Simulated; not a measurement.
# Cu2Si2Gd, a composed functional: a self-consistent calculation at fixed positions

Program: an electronic-structure code (development build), plane waves with its own PAW datasets. The cell matches entry 1537732 of the Crystallography Open Database, at 1.023 times its volume per atom.

## Input

Lengths are in Å, energies in eV and positions fractional. Keys for the starting density, mixing and convergence are left out.

```yaml
crystal:
  lattice:
    - [-1.97598324, 1.97598324, 5.03467631]
    - [1.97598324, -1.97598324, 5.03467631]
    - [1.97598324, 1.97598324, -5.03467631]
  atoms:
    - { symbol: Cu, position: [0.75, 0.25, 0.5] }
    - { symbol: Cu, position: [0.25, 0.75, 0.5] }
    - { symbol: Si, position: [0.368, 0.368, 0.0] }
    - { symbol: Si, position: [0.632, 0.632, 0.0] }
    - { symbol: Gd, position: [0.0, 0.0, 0.0] }
kpoints:
  mp_grid: { grid: [5, 5, 6], shift: [0.0, 0.0, 0.0] }
magnetization:
  spin_polarized: false
scf:
  occupations: { method: gaussian, width: 0.0494 }
  lower_state_search: "off"
hamiltonian:
  pseudopotentials: { kind: paw }
  xc:
    exchange: { pbe: { weight: 1.0, kappa: 1.176, mu: 0.2291 } }
    correlation: pbe
basis:
  ecutwfc: 420
```

## Result

- Free energy: -23890.1651 eV per cell, -4778.0330 eV per atom (its zero depends on the PAW datasets)
- Energy extrapolated to zero smearing: -23890.1511 eV per cell
- Valence electrons: 64
- k-points at the start of the run: 48
- Spin: not polarised

Electrons near each atom are the smooth valence density's integral over a sphere (radii in Å: Cu 1.40, Si 1.40, Gd 1.40). The spheres may overlap, only waves up to 11 Å⁻¹ are summed, and the values aren't ionic charges.

| Atom | Electrons |
|---|---|
| Cu 1 | 18.99 |
| Cu 2 | 18.99 |
| Si 3 | 3.64 |
| Si 4 | 3.64 |
| Gd 5 | 15.89 |

Long-wave Fourier components of the smooth valence density, as its integral over the cell times exp(-iG·r), in electrons:

| h k l | d, Å | Re | Im |
|---|---|---|---|
| 1 1 -1 | 5.035 | -20.2 | 0.00 |
| 0 1 0 | 3.679 | 9.91 | 0.00 |
| 0 1 -1 | 3.679 | 9.91 | 0.00 |
| 1 0 0 | 3.679 | 9.91 | 0.00 |
| 1 0 -1 | 3.679 | 9.91 | 0.00 |
| 0 0 1 | 2.795 | -16.6 | 0.00 |
| 1 -1 0 | 2.795 | -16.6 | 0.00 |
| 1 2 -2 | 2.558 | 10.0 | 0.00 |
| 1 2 -1 | 2.558 | 9.99 | 0.00 |
| 2 1 -2 | 2.558 | 10.0 | 0.00 |
| 2 1 -1 | 2.558 | 9.99 | 0.00 |
| 2 2 -2 | 2.517 | 34.2 | 0.00 |
| 0 2 -1 | 2.443 | 34.5 | 0.00 |
| 1 1 -2 | 2.443 | 34.5 | 0.00 |

A later search on this cell and these settings reached a state 16 meV per atom lower, so the state above isn't the ground state.
